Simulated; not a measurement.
# F6Br2, a composed functional: a self-consistent calculation at fixed positions

Program: an electronic-structure code (development build), plane waves with its own PAW datasets. The cell is strained, with displaced atoms. It was generated, and needn't be a real material.

## Input

Lengths are in Å, energies in eV and positions fractional. Keys for the starting density, mixing and convergence are left out.

```yaml
crystal:
  lattice:
    - [2.664387, 3.621242, -0.016357]
    - [2.63725, -3.601498, 0.045382]
    - [-0.036173, 0.055984, -6.529901]
  atoms:
    - { symbol: F, position: [0.128937, 0.872229, 0.032917] }
    - { symbol: F, position: [0.865844, 0.101938, 0.53806] }
    - { symbol: F, position: [0.555511, 0.445576, 0.786637] }
    - { symbol: F, position: [0.434919, 0.552551, 0.28425] }
    - { symbol: F, position: [0.249237, 0.756556, 0.690514] }
    - { symbol: F, position: [0.822829, 0.282519, 0.188721] }
    - { symbol: Br, position: [0.340551, 0.667483, 0.907972] }
    - { symbol: Br, position: [0.691373, 0.360605, 0.441985] }
kpoints:
  mp_grid: { grid: [4, 4, 3], shift: [0.0, 0.0, 0.0] }
magnetization:
  spin_polarized: false
scf:
  occupations: { method: gaussian, width: 0.2103 }
  lower_state_search: "off"
hamiltonian:
  pseudopotentials: { kind: paw }
  xc: { exchange: { slater: 0.41, pbe: 0.59 }, correlation: lyp }
total_charge: -1
basis:
  ecutwfc: 420
```

## Result

- Free energy: -10241.1790 eV per cell, -1280.1474 eV per atom (its zero depends on the PAW datasets)
- Energy extrapolated to zero smearing: -10241.1158 eV per cell
- Valence electrons: 57
- k-points at the start of the run: 26
- Spin: not polarised

Electrons near each atom are the smooth valence density's integral over a sphere (radii in Å: F 0.96, Br 1.40). The spheres may overlap, only waves up to 11 Å⁻¹ are summed, and the values aren't ionic charges.

| Atom | Electrons |
|---|---|
| F 1 | 6.78 |
| F 2 | 6.77 |
| F 3 | 6.79 |
| F 4 | 6.68 |
| F 5 | 6.88 |
| F 6 | 6.72 |
| Br 7 | 8.48 |
| Br 8 | 7.19 |

Long-wave Fourier components of the smooth valence density, as its integral over the cell times exp(-iG·r), in electrons:

| h k l | d, Å | Re | Im |
|---|---|---|---|
| 0 0 1 | 6.529 | -0.36 | 1.01 |
| 1 0 0 | 4.289 | -4.14 | -0.28 |
| 0 1 0 | 4.258 | -8.19 | 1.00 |
| 1 -1 0 | 3.611 | -5.61 | 1.36 |
| 0 1 -1 | 3.598 | 7.28 | 5.78 |
| 1 0 1 | 3.587 | 7.48 | -11.6 |
| 1 0 -1 | 3.583 | -6.06 | -5.77 |
| 0 1 1 | 3.536 | -8.20 | 8.72 |
| 0 0 2 | 3.264 | -4.52 | -2.97 |
| 1 -1 1 | 3.183 | 3.52 | -7.06 |
| 1 -1 -1 | 3.137 | -4.40 | -7.10 |
| 1 1 0 | 2.651 | 32.4 | -2.59 |
| 0 1 -2 | 2.615 | 14.9 | 8.56 |
| 1 0 2 | 2.599 | 12.2 | -8.47 |

This state isn't known to be the ground state.
